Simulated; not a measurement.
# Cd2Au2Se4Cs2, r2SCAN: a self-consistent calculation at fixed positions

Program: an electronic-structure code (development build), plane waves with its own PAW datasets. The cell is a known structure type with other elements put in, at an estimated volume, with no exact symmetry. It was generated, and needn't be a real material.

## Input

Lengths are in Å, energies in eV and positions fractional. Keys for the starting density, mixing and convergence are left out.

```yaml
crystal:
  lattice:
    - [6.53071854, -0.09738165, 0.00652077]
    - [3.36931111, -7.07974761, -0.04234006]
    - [-0.00597911, -0.03917308, -6.00575416]
  atoms:
    - { symbol: Cd, position: [0.73021, 0.01925, 0.507615] }
    - { symbol: Cd, position: [0.252083, 0.97787, 0.515385] }
    - { symbol: Au, position: [0.523885, 0.970358, 0.995934] }
    - { symbol: Au, position: [0.018079, 0.011092, 0.995037] }
    - { symbol: Se, position: [0.630644, 0.776848, 0.706092] }
    - { symbol: Se, position: [0.896002, 0.228741, 0.693352] }
    - { symbol: Se, position: [0.386753, 0.232989, 0.281282] }
    - { symbol: Se, position: [0.100219, 0.780035, 0.273229] }
    - { symbol: Cs, position: [0.244665, 0.495784, 0.778595] }
    - { symbol: Cs, position: [0.743648, 0.479198, 0.254233] }
kpoints:
  mp_grid: { grid: [3, 3, 3], shift: [0.5, 0.5, 0.5] }
magnetization:
  spin_polarized: false
scf:
  occupations: { method: fermi_dirac, width: 0.0324 }
  lower_state_search: "off"
hamiltonian:
  pseudopotentials: { kind: paw }
  xc: r2scan
total_charge: 2
basis:
  ecutwfc: 500
```

## Result

- Free energy: -76172.0655 eV per cell, -7617.2065 eV per atom (its zero depends on the PAW datasets)
- Energy extrapolated to zero smearing: -76172.0465 eV per cell
- Valence electrons: 158
- k-points at the start of the run: 14
- Spin: not polarised

Electrons near each atom are the smooth valence density's integral over a sphere (radii in Å: Cd 1.40, Au 1.40, Se 1.40, Cs 1.40). The spheres may overlap, only waves up to 11 Å⁻¹ are summed, and the values aren't ionic charges.

| Atom | Electrons |
|---|---|
| Cd 1 | 18.81 |
| Cd 2 | 18.75 |
| Au 3 | 17.90 |
| Au 4 | 17.89 |
| Se 5 | 15.28 |
| Se 6 | 15.14 |
| Se 7 | 14.97 |
| Se 8 | 15.06 |
| Cs 9 | 6.64 |
| Cs 10 | 6.68 |

Long-wave Fourier components of the smooth valence density, as its integral over the cell times exp(-iG·r), in electrons:

| h k l | d, Å | Re | Im |
|---|---|---|---|
| 0 1 0 | 7.028 | 65.0 | 0.91 |
| 0 0 1 | 6.005 | -15.0 | 2.36 |
| 1 1 0 | 5.989 | 0.78 | -1.80 |
| 1 0 0 | 5.855 | -0.05 | 1.86 |
| 0 1 1 | 4.595 | -6.18 | 6.42 |
| 0 1 -1 | 4.537 | -4.10 | -0.03 |
| 1 1 1 | 4.248 | 21.9 | -3.04 |
| 1 1 -1 | 4.234 | -26.0 | 2.50 |
| 1 0 -1 | 4.208 | 23.2 | -3.73 |
| 1 0 1 | 4.177 | -20.2 | -2.22 |
| 1 2 0 | 3.861 | 3.12 | -7.18 |
| 1 -1 0 | 3.754 | -2.57 | 2.90 |
| 0 2 0 | 3.514 | 16.0 | 7.37 |
| 2 1 0 | 3.264 | 48.4 | -10.7 |

This state isn't known to be the ground state.
